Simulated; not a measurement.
# Ti2O6, r2SCAN: a self-consistent calculation at fixed positions

Program: an electronic-structure code (development build), plane waves with its own PAW datasets. The cell is a known structure type with other elements put in, at an estimated volume. It was generated, and needn't be a real material.

## Input

Lengths are in Å, energies in eV and positions fractional. Keys for the starting density, mixing and convergence are left out.

```yaml
crystal:
  lattice:
    - [5.240865, 0.0, 0.0]
    - [0.0, 5.240865, 0.0]
    - [0.0, 0.0, 3.888623]
  atoms:
    - { symbol: Ti, position: [0.25, 0.25, 0.9336] }
    - { symbol: Ti, position: [0.75, 0.75, 0.0664] }
    - { symbol: O, position: [0.0, 0.0, 0.0] }
    - { symbol: O, position: [0.5, 0.0, 0.0] }
    - { symbol: O, position: [0.5, 0.5, 0.0] }
    - { symbol: O, position: [0.0, 0.5, 0.0] }
    - { symbol: O, position: [0.25, 0.25, 0.494] }
    - { symbol: O, position: [0.75, 0.75, 0.506] }
kpoints:
  mp_grid: { grid: [4, 4, 5], shift: [0.5, 0.5, 0.0] }
magnetization:
  spin_polarized: false
scf:
  occupations: { method: fermi_dirac }
  lower_state_search: "off"
hamiltonian:
  pseudopotentials: { kind: paw }
  xc: r2scan
basis:
  ecutwfc: 500
```

## Result

- Free energy: -8417.6704 eV per cell, -1052.2088 eV per atom (its zero depends on the PAW datasets)
- Energy extrapolated to zero smearing: -8417.5423 eV per cell
- Valence electrons: 60
- k-points at the start of the run: 9
- Spin: not polarised

Electrons near each atom are the smooth valence density's integral over a sphere (radii in Å: Ti 1.40, O 0.95). The spheres may overlap, only waves up to 11 Å⁻¹ are summed, and the values aren't ionic charges.

| Atom | Electrons |
|---|---|
| Ti 1 | 12.88 |
| Ti 2 | 12.88 |
| O 3 | 5.59 |
| O 4 | 5.59 |
| O 5 | 5.59 |
| O 6 | 5.59 |
| O 7 | 5.61 |
| O 8 | 5.61 |

Long-wave Fourier components of the smooth valence density, as its integral over the cell times exp(-iG·r), in electrons:

| h k l | d, Å | Re | Im |
|---|---|---|---|
| 0 0 1 | 3.889 | 25.4 | 0.00 |
| 1 1 0 | 3.706 | -26.3 | 0.00 |
| 1 -1 0 | 3.706 | 26.3 | 0.00 |
| 0 1 1 | 3.123 | 5.69 | 0.00 |
| 0 1 -1 | 3.123 | -5.69 | 0.00 |
| 1 0 1 | 3.123 | 5.69 | 0.00 |
| 1 0 -1 | 3.123 | -5.69 | 0.00 |
| 1 1 1 | 2.683 | -3.85 | 0.00 |
| 1 1 -1 | 2.683 | -3.85 | 0.00 |
| 1 -1 1 | 2.683 | 3.85 | 0.00 |
| 1 -1 -1 | 2.683 | 3.85 | 0.00 |
| 0 2 0 | 2.620 | -4.84 | 0.00 |
| 2 0 0 | 2.620 | -4.84 | 0.00 |
| 0 2 1 | 2.173 | 10.2 | 0.00 |

This state isn't known to be the ground state.
